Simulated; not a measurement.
# Pd2Ge2La, a composed functional: a self-consistent calculation at fixed positions

Program: an electronic-structure code (development build), plane waves with its own PAW datasets. The cell is a known structure type with other elements put in, at an estimated volume. It was generated, and needn't be a real material.

## Input

Lengths are in Å, energies in eV and positions fractional. Keys for the starting density, mixing and convergence are left out.

```yaml
crystal:
  lattice:
    - [0.0, 4.407168, 0.0]
    - [4.407168, 0.0, 0.0]
    - [2.203584, 2.203584, -5.098266]
  atoms:
    - { symbol: Pd, position: [0.75, 0.25, 0.5], spin: 1.0 }
    - { symbol: Pd, position: [0.25, 0.75, 0.5], spin: 1.0 }
    - { symbol: Ge, position: [0.375, 0.375, 0.25] }
    - { symbol: Ge, position: [0.625, 0.625, 0.75] }
    - { symbol: La, position: [0.0, 0.0, 0.0] }
kpoints:
  mp_grid: { grid: [3, 3, 2], shift: [0, 0, 0] }
magnetization:
  spin_polarized: true
scf:
  occupations: { method: fermi_dirac }
hamiltonian:
  pseudopotentials: { kind: paw }
  xc:
    exchange: hjs_pbesol
    correlation: pbesol
    exx: { coeff: 0.208, omega: 0.19 }
basis:
  ecutwfc: 420
```

## Result

The hybrid ran on the mesh above. Its free energy and density were then corrected to a 5×5×4 mesh, by adding the change that a PBEsol run showed between the two meshes.

- Free energy: -28565.0364 eV per cell, -5713.0073 eV per atom (its zero depends on the PAW datasets)
- Valence electrons: 75
- k-points at the start of the run: 8
- Spin: collinear, with every site's spin moment under 0.01 μB

Electrons near each atom are the smooth valence density's integral over a sphere (radii in Å: Pd 1.40, Ge 1.40, La 1.40). The spheres may overlap, only waves up to 11 Å⁻¹ are summed, and the values aren't ionic charges.

| Atom | Electrons |
|---|---|
| Pd 1 | 17.44 |
| Pd 2 | 17.44 |
| Ge 3 | 13.10 |
| Ge 4 | 13.10 |
| La 5 | 8.09 |

Long-wave Fourier components of the smooth valence density, as its integral over the cell times exp(-iG·r), in electrons:

| h k l | d, Å | Re | Im |
|---|---|---|---|
| 0 0 1 | 5.098 | -23.3 | 0.00 |
| 0 1 0 | 4.045 | -9.85 | 0.00 |
| 0 1 1 | 4.045 | -9.84 | 0.00 |
| 1 0 0 | 4.045 | -9.85 | 0.00 |
| 1 0 1 | 4.045 | -9.84 | 0.00 |
| 1 1 1 | 3.116 | -0.18 | 0.00 |
| 1 -1 0 | 3.116 | -0.21 | 0.00 |
| 0 1 2 | 2.691 | 16.0 | 0.00 |
| 0 1 -1 | 2.691 | 16.0 | 0.00 |
| 1 0 2 | 2.691 | 16.0 | 0.00 |
| 1 0 -1 | 2.691 | 16.0 | 0.00 |
| 1 1 0 | 2.659 | 24.1 | 0.00 |
| 1 1 2 | 2.659 | 24.1 | 0.00 |
| 1 -1 1 | 2.659 | 24.1 | 0.00 |

This state isn't known to be the ground state.
